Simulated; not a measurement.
# O8Fe2Cr2, PBE +U: a self-consistent calculation at fixed positions

Program: an electronic-structure code (development build), plane waves with its own PAW datasets. The cell is a known structure type with other elements put in, at an estimated volume. It was generated, and needn't be a real material.

## Input

Lengths are in Å, energies in eV and positions fractional. Keys for the starting density, mixing and convergence are left out.

```yaml
crystal:
  lattice:
    - [4.64389375, 0.0, 0.0]
    - [0.0, 5.54954959, 0.0]
    - [0.07354123, 0.0, 4.78784474]
  atoms:
    - { symbol: O, position: [0.2528, 0.3776, 0.108], spin: 1.12 }
    - { symbol: O, position: [0.7472, 0.3776, 0.392], spin: 1.12 }
    - { symbol: O, position: [0.7472, 0.6224, 0.892], spin: 1.12 }
    - { symbol: O, position: [0.2528, 0.6224, 0.608], spin: 1.12 }
    - { symbol: O, position: [0.21, 0.0987, 0.5568], spin: 1.12 }
    - { symbol: O, position: [0.79, 0.0987, 0.9432], spin: 1.12 }
    - { symbol: O, position: [0.79, 0.9013, 0.4432], spin: 1.12 }
    - { symbol: O, position: [0.21, 0.9013, 0.0568], spin: 1.12 }
    - { symbol: Fe, position: [0.5, 0.6804, 0.25], spin: 1.12 }
    - { symbol: Fe, position: [0.5, 0.3196, 0.75], spin: 1.12 }
    - { symbol: Cr, position: [0.0, 0.1815, 0.25], spin: 1.12 }
    - { symbol: Cr, position: [0.0, 0.8185, 0.75], spin: 1.12 }
kpoints:
  mp_grid: { grid: [4, 3, 4], shift: [0.5, 0.0, 0.5] }
magnetization:
  spin_polarized: true
scf:
  occupations: { method: methfessel_paxton, width: 0.0114 }
  lower_state_search: "off"
hamiltonian:
  pseudopotentials: { kind: paw }
  xc: pbe
  hubbard:
    projectors: all-electron-ortho-atomic
    sites:
      - { species: Cr, l: d, u_eff: 2.03 }
      - { species: Fe, l: d, u_eff: 6.1 }
basis:
  ecutwfc: 420
```

## Result

- Free energy: -20244.3047 eV per cell, -1687.0254 eV per atom (its zero depends on the PAW datasets)
- Valence electrons: 108
- Spin: collinear
- Total spin moment of the cell: about 8.0 μB

Electrons near each atom are the smooth valence density's integral over a sphere (radii in Å: O 0.95, Fe 1.40, Cr 1.40). The spheres may overlap, only waves up to 11 Å⁻¹ are summed, and the values aren't ionic charges. The spin moments are the program's own, from other spheres that don't overlap.

| Atom | Electrons | Spin moment, μB |
|---|---|---|
| O 1 | 5.67 | -0.09 |
| O 2 | 5.67 | -0.09 |
| O 3 | 5.67 | -0.09 |
| O 4 | 5.67 | -0.09 |
| O 5 | 5.67 | -0.08 |
| O 6 | 5.67 | -0.08 |
| O 7 | 5.67 | -0.08 |
| O 8 | 5.67 | -0.08 |
| Fe 9 | 15.45 | 3.35 |
| Fe 10 | 15.45 | 3.35 |
| Cr 11 | 15.37 | 0.51 |
| Cr 12 | 15.37 | 0.51 |

Long-wave Fourier components of the smooth valence density, as its integral over the cell times exp(-iG·r), in electrons:

| h k l | d, Å | Re | Im |
|---|---|---|---|
| 0 1 0 | 5.550 | 0.25 | 0.00 |
| 1 0 0 | 4.643 | 0.69 | 0.00 |
| 0 1 1 | 3.625 | -0.79 | 0.00 |
| 0 1 -1 | 3.625 | 0.79 | 0.00 |
| 1 1 0 | 3.561 | 22.8 | 0.00 |
| 1 -1 0 | 3.561 | 22.8 | 0.00 |
| 1 1 1 | 2.874 | -35.3 | 0.00 |
| 1 -1 1 | 2.874 | 35.3 | 0.00 |
| 1 1 -1 | 2.841 | 34.5 | 0.00 |
| 1 -1 -1 | 2.841 | -34.5 | 0.00 |
| 0 2 0 | 2.775 | -19.1 | 0.00 |
| 0 2 1 | 2.401 | -12.5 | 0.00 |
| 0 2 -1 | 2.401 | 12.5 | 0.00 |
| 0 0 2 | 2.394 | -20.6 | 0.00 |

This state isn't known to be the ground state.
